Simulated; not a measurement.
# BeK4As2, PBE: a self-consistent calculation at fixed positions

Program: an electronic-structure code (development build), plane waves with its own PAW datasets. The cell is disordered. It was generated, and needn't be a real material.

## Input

Lengths are in Å, energies in eV and positions fractional. Keys for the starting density, mixing and convergence are left out.

```yaml
crystal:
  lattice:
    - [5.859252, 0.014915, -1.216818]
    - [0.347831, 6.559618, -0.181387]
    - [1.086087, -0.601171, 6.824722]
  atoms:
    - { symbol: Be, position: [0.665809, 0.06236, 0.277612] }
    - { symbol: K, position: [0.129786, 0.805684, 0.612149] }
    - { symbol: K, position: [0.077688, 0.748142, 0.090639] }
    - { symbol: As, position: [0.449025, 0.424897, 0.897679] }
    - { symbol: As, position: [0.487406, 0.014338, 0.929425] }
    - { symbol: K, position: [0.153659, 0.263252, 0.346441] }
    - { symbol: K, position: [0.622585, 0.588579, 0.349598] }
kpoints:
  mp_grid: { grid: [3, 3, 3], shift: [0.0, 0.0, 0.0] }
magnetization:
  spin_polarized: false
scf:
  occupations: { method: fermi_dirac }
  lower_state_search: "off"
hamiltonian:
  pseudopotentials: { kind: paw }
  xc: pbe
basis:
  ecutwfc: 420
```

## Result

- Free energy: -15953.6123 eV per cell, -2279.0875 eV per atom (its zero depends on the PAW datasets)
- Energy extrapolated to zero smearing: -15953.5540 eV per cell
- Valence electrons: 68
- k-points at the start of the run: 14
- Spin: not polarised

Electrons near each atom are the smooth valence density's integral over a sphere (radii in Å: Be 1.31, K 1.40, As 1.40). The spheres may overlap, only waves up to 11 Å⁻¹ are summed, and the values aren't ionic charges.

| Atom | Electrons |
|---|---|
| Be 1 | 1.29 |
| K 2 | 7.84 |
| K 3 | 7.86 |
| As 4 | 13.74 |
| As 5 | 13.78 |
| K 6 | 7.84 |
| K 7 | 7.85 |

Long-wave Fourier components of the smooth valence density, as its integral over the cell times exp(-iG·r), in electrons:

| h k l | d, Å | Re | Im |
|---|---|---|---|
| 0 0 1 | 6.892 | 15.1 | 0.98 |
| 0 1 0 | 6.525 | -1.68 | 3.01 |
| 1 0 0 | 5.968 | -16.6 | -13.7 |
| 0 1 -1 | 5.002 | 3.55 | -7.06 |
| 1 0 -1 | 4.606 | -23.0 | 8.44 |
| 1 1 0 | 4.531 | 1.25 | 8.90 |
| 0 1 1 | 4.512 | 4.28 | 1.22 |
| 1 0 1 | 4.423 | -13.9 | -14.1 |
| 1 -1 0 | 4.287 | 4.56 | -11.7 |
| 1 1 -1 | 3.978 | 6.30 | 9.19 |
| 1 -1 1 | 3.704 | -2.38 | -11.1 |
| 1 1 1 | 3.619 | -13.3 | 18.7 |
| 1 -1 -1 | 3.580 | -12.1 | 1.23 |
| 0 0 2 | 3.446 | 8.86 | 19.0 |

This state isn't known to be the ground state.
